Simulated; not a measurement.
# Tb3Ge4Cu4, PBE: a self-consistent calculation at fixed positions

Program: an electronic-structure code (development build), plane waves with its own PAW datasets. The cell is disordered. It was generated, and needn't be a real material.

## Input

Lengths are in Å, energies in eV and positions fractional. Keys for the starting density, mixing and convergence are left out.

```yaml
crystal:
  lattice:
    - [5.690213, 1.110036, -1.208459]
    - [0.665212, 6.250972, -0.063178]
    - [-0.899833, -0.911228, 6.054941]
  atoms:
    - { symbol: Tb, position: [0.862841, 0.509114, 0.311779] }
    - { symbol: Tb, position: [0.36364, 0.905517, 0.166943] }
    - { symbol: Tb, position: [0.142795, 0.144358, 0.687626] }
    - { symbol: Ge, position: [0.147694, 0.627777, 0.772134] }
    - { symbol: Ge, position: [0.944625, 0.909475, 0.269522] }
    - { symbol: Cu, position: [0.751595, 0.92982, 0.605571] }
    - { symbol: Cu, position: [0.494334, 0.725542, 0.690109] }
    - { symbol: Cu, position: [0.597299, 0.18477, 0.048676] }
    - { symbol: Cu, position: [0.26294, 0.483839, 0.148533] }
    - { symbol: Ge, position: [0.430775, 0.286828, 0.499434] }
    - { symbol: Ge, position: [0.745696, 0.3725, 0.839962] }
kpoints:
  mp_grid: { grid: [4, 3, 3], shift: [0.0, 0.5, 0.0] }
magnetization:
  spin_polarized: false
scf:
  occupations: { method: fermi_dirac }
  lower_state_search: "off"
hamiltonian:
  pseudopotentials: { kind: paw }
  xc: pbe
basis:
  ecutwfc: 420
```

## Result

- Free energy: -73497.4426 eV per cell, -6681.5857 eV per atom (its zero depends on the PAW datasets)
- Energy extrapolated to zero smearing: -73496.2884 eV per cell
- Valence electrons: 189
- k-points at the start of the run: 19
- Spin: not polarised

Electrons near each atom are the smooth valence density's integral over a sphere (radii in Å: Tb 1.40, Ge 1.40, Cu 1.40). The spheres may overlap, only waves up to 11 Å⁻¹ are summed, and the values aren't ionic charges.

| Atom | Electrons |
|---|---|
| Tb 1 | 17.01 |
| Tb 2 | 16.96 |
| Tb 3 | 17.06 |
| Ge 4 | 13.02 |
| Ge 5 | 13.03 |
| Cu 6 | 18.62 |
| Cu 7 | 18.49 |
| Cu 8 | 18.65 |
| Cu 9 | 18.61 |
| Ge 10 | 13.15 |
| Ge 11 | 13.15 |

Long-wave Fourier components of the smooth valence density, as its integral over the cell times exp(-iG·r), in electrons:

| h k l | d, Å | Re | Im |
|---|---|---|---|
| 0 1 0 | 6.000 | 0.34 | -1.18 |
| 0 0 1 | 5.742 | -2.92 | 4.11 |
| 1 0 0 | 5.337 | -15.4 | -1.50 |
| 1 0 -1 | 4.795 | -4.69 | -3.45 |
| 1 1 0 | 4.593 | -1.29 | 16.3 |
| 1 1 -1 | 4.405 | -1.53 | -0.98 |
| 0 1 -1 | 4.309 | -8.08 | -16.9 |
| 0 1 1 | 4.005 | -12.7 | -6.75 |
| 1 -1 0 | 3.572 | -10.4 | 6.14 |
| 1 0 1 | 3.383 | -14.5 | -15.0 |
| 1 -1 -1 | 3.315 | -14.9 | -18.8 |
| 1 1 1 | 3.102 | 33.3 | 12.5 |
| 0 2 0 | 3.000 | 7.52 | 10.5 |
| 1 0 -2 | 2.981 | -5.69 | -12.4 |

This state isn't known to be the ground state.
